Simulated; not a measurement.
# Y4Tl2S4, r2SCANh: a self-consistent calculation at fixed positions

Program: an electronic-structure code (development build), plane waves with its own PAW datasets. The cell is a known structure type with other elements put in, at an estimated volume. It was generated, and needn't be a real material.

## Input

Lengths are in Å, energies in eV and positions fractional. Keys for the starting density, mixing and convergence are left out.

```yaml
crystal:
  lattice:
    - [4.270607, 0.0, 0.0]
    - [0.0, 8.463191, 0.0]
    - [-2.048219, 0.0, 6.649594]
  atoms:
    - { symbol: "Y", position: [0.6297, 0.1511, 0.4081] }
    - { symbol: "Y", position: [0.3703, 0.6511, 0.0919] }
    - { symbol: "Y", position: [0.3703, 0.8489, 0.5919] }
    - { symbol: "Y", position: [0.6297, 0.3489, 0.9081] }
    - { symbol: Tl, position: [0.0, 0.0, 0.0] }
    - { symbol: Tl, position: [0.0, 0.5, 0.5] }
    - { symbol: S, position: [0.2014, 0.3705, 0.2338] }
    - { symbol: S, position: [0.7986, 0.8705, 0.2662] }
    - { symbol: S, position: [0.7986, 0.6295, 0.7662] }
    - { symbol: S, position: [0.2014, 0.1295, 0.7338] }
kpoints:
  mp_grid: { grid: [3, 1, 2], shift: [0, 0, 0] }
magnetization:
  spin_polarized: false
scf:
  occupations: { method: fermi_dirac }
hamiltonian:
  pseudopotentials: { kind: paw }
  xc: r2scanh
basis:
  ecutwfc: 500
```

## Result

The hybrid ran on the mesh above. Its free energy and density were then corrected to a 5×2×3 mesh, by adding the change that an r2SCAN run showed between the two meshes.

- Free energy: -41984.6674 eV per cell, -4198.4667 eV per atom (its zero depends on the PAW datasets)
- Valence electrons: 94
- k-points at the start of the run: 4
- Spin: not polarised

Electrons near each atom are the smooth valence density's integral over a sphere (radii in Å: Y 1.40, Tl 1.40, S 1.32). The spheres may overlap, only waves up to 11 Å⁻¹ are summed, and the values aren't ionic charges.

| Atom | Electrons |
|---|---|
| Y 1 | 8.87 |
| Y 2 | 8.87 |
| Y 3 | 8.87 |
| Y 4 | 8.87 |
| Tl 5 | 11.47 |
| Tl 6 | 11.47 |
| S 7 | 5.46 |
| S 8 | 5.46 |
| S 9 | 5.46 |
| S 10 | 5.46 |

Long-wave Fourier components of the smooth valence density, as its integral over the cell times exp(-iG·r), in electrons:

| h k l | d, Å | Re | Im |
|---|---|---|---|
| 0 1 1 | 5.229 | 3.47 | 0.00 |
| 0 1 -1 | 5.229 | 3.47 | 0.00 |
| 0 2 0 | 4.232 | 8.45 | 0.00 |
| 1 0 0 | 4.081 | 3.58 | 0.00 |
| 1 1 0 | 3.676 | 5.37 | 0.00 |
| 1 -1 0 | 3.676 | -5.37 | 0.00 |
| 1 1 -1 | 3.654 | 9.94 | 0.00 |
| 1 -1 -1 | 3.654 | 9.94 | 0.00 |
| 0 2 1 | 3.570 | 0.87 | 0.00 |
| 0 2 -1 | 3.570 | -0.87 | 0.00 |
| 0 0 2 | 3.325 | 12.7 | 0.00 |
| 0 1 2 | 3.095 | 14.2 | 0.00 |
| 0 1 -2 | 3.095 | -14.2 | 0.00 |
| 1 0 -2 | 3.055 | 21.6 | 0.00 |

This state isn't known to be the ground state.
